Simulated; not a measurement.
# F6Ba2Ir, RPBE: a self-consistent calculation at fixed positions

Program: an electronic-structure code (development build), plane waves with its own PAW datasets. The cell is a known structure type with other elements put in, then strained and with its atoms displaced. It was generated, and needn't be a real material.

## Input

Lengths are in Å, energies in eV and positions fractional. Keys for the starting density, mixing and convergence are left out.

```yaml
crystal:
  lattice:
    - [5.701168, -0.006709, 0.008433]
    - [-2.856394, 4.94456, -0.005484]
    - [0.006775, -0.001176, 4.592318]
  atoms:
    - { symbol: F, position: [0.166966, 0.826611, 0.240965] }
    - { symbol: F, position: [0.157754, 0.306621, 0.238547] }
    - { symbol: F, position: [0.68512, 0.850261, 0.237475] }
    - { symbol: F, position: [0.844061, 0.164926, 0.756815] }
    - { symbol: F, position: [0.325154, 0.163052, 0.775596] }
    - { symbol: F, position: [0.822839, 0.673595, 0.756077] }
    - { symbol: Ba, position: [0.345857, 0.687184, 0.706126] }
    - { symbol: Ba, position: [0.665695, 0.312965, 0.281728] }
    - { symbol: Ir, position: [0.98666, 0.981926, 0.97705] }
kpoints:
  mp_grid: { grid: [4, 4, 4], shift: [0.5, 0.5, 0.5] }
magnetization:
  spin_polarized: false
scf:
  occupations: { method: fermi_dirac }
  lower_state_search: "off"
hamiltonian:
  pseudopotentials: { kind: paw }
  xc: rpbe
basis:
  ecutwfc: 420
```

## Result

- Free energy: -28733.1078 eV per cell, -3192.5675 eV per atom (its zero depends on the PAW datasets)
- Energy extrapolated to zero smearing: -28733.0262 eV per cell
- Valence electrons: 79
- k-points at the start of the run: 32
- Spin: not polarised

Electrons near each atom are the smooth valence density's integral over a sphere (radii in Å: F 0.96, Ba 1.40, Ir 1.40). The spheres may overlap, only waves up to 11 Å⁻¹ are summed, and the values aren't ionic charges.

| Atom | Electrons |
|---|---|
| F 1 | 6.75 |
| F 2 | 6.76 |
| F 3 | 6.81 |
| F 4 | 6.81 |
| F 5 | 6.80 |
| F 6 | 6.85 |
| Ba 7 | 7.40 |
| Ba 8 | 7.39 |
| Ir 9 | 17.12 |

Long-wave Fourier components of the smooth valence density, as its integral over the cell times exp(-iG·r), in electrons:

| h k l | d, Å | Re | Im |
|---|---|---|---|
| 1 -1 0 | 4.943 | 14.4 | 0.29 |
| 0 1 0 | 4.941 | 16.9 | 1.10 |
| 1 0 0 | 4.933 | 14.5 | 1.68 |
| 0 0 1 | 4.592 | 13.1 | 1.70 |
| 1 -1 1 | 3.369 | 15.2 | 1.61 |
| 1 0 1 | 3.365 | 9.05 | 1.26 |
| 0 1 -1 | 3.365 | 10.8 | -0.35 |
| 0 1 1 | 3.363 | 13.8 | 1.21 |
| 1 -1 -1 | 3.360 | 10.2 | -3.45 |
| 1 0 -1 | 3.357 | 14.7 | -0.27 |
| 1 -2 0 | 2.855 | 5.08 | 0.56 |
| 2 -1 0 | 2.851 | 5.05 | 1.95 |
| 1 1 0 | 2.849 | 5.07 | 1.04 |
| 2 -2 0 | 2.472 | -6.07 | 0.18 |

This state isn't known to be the ground state.
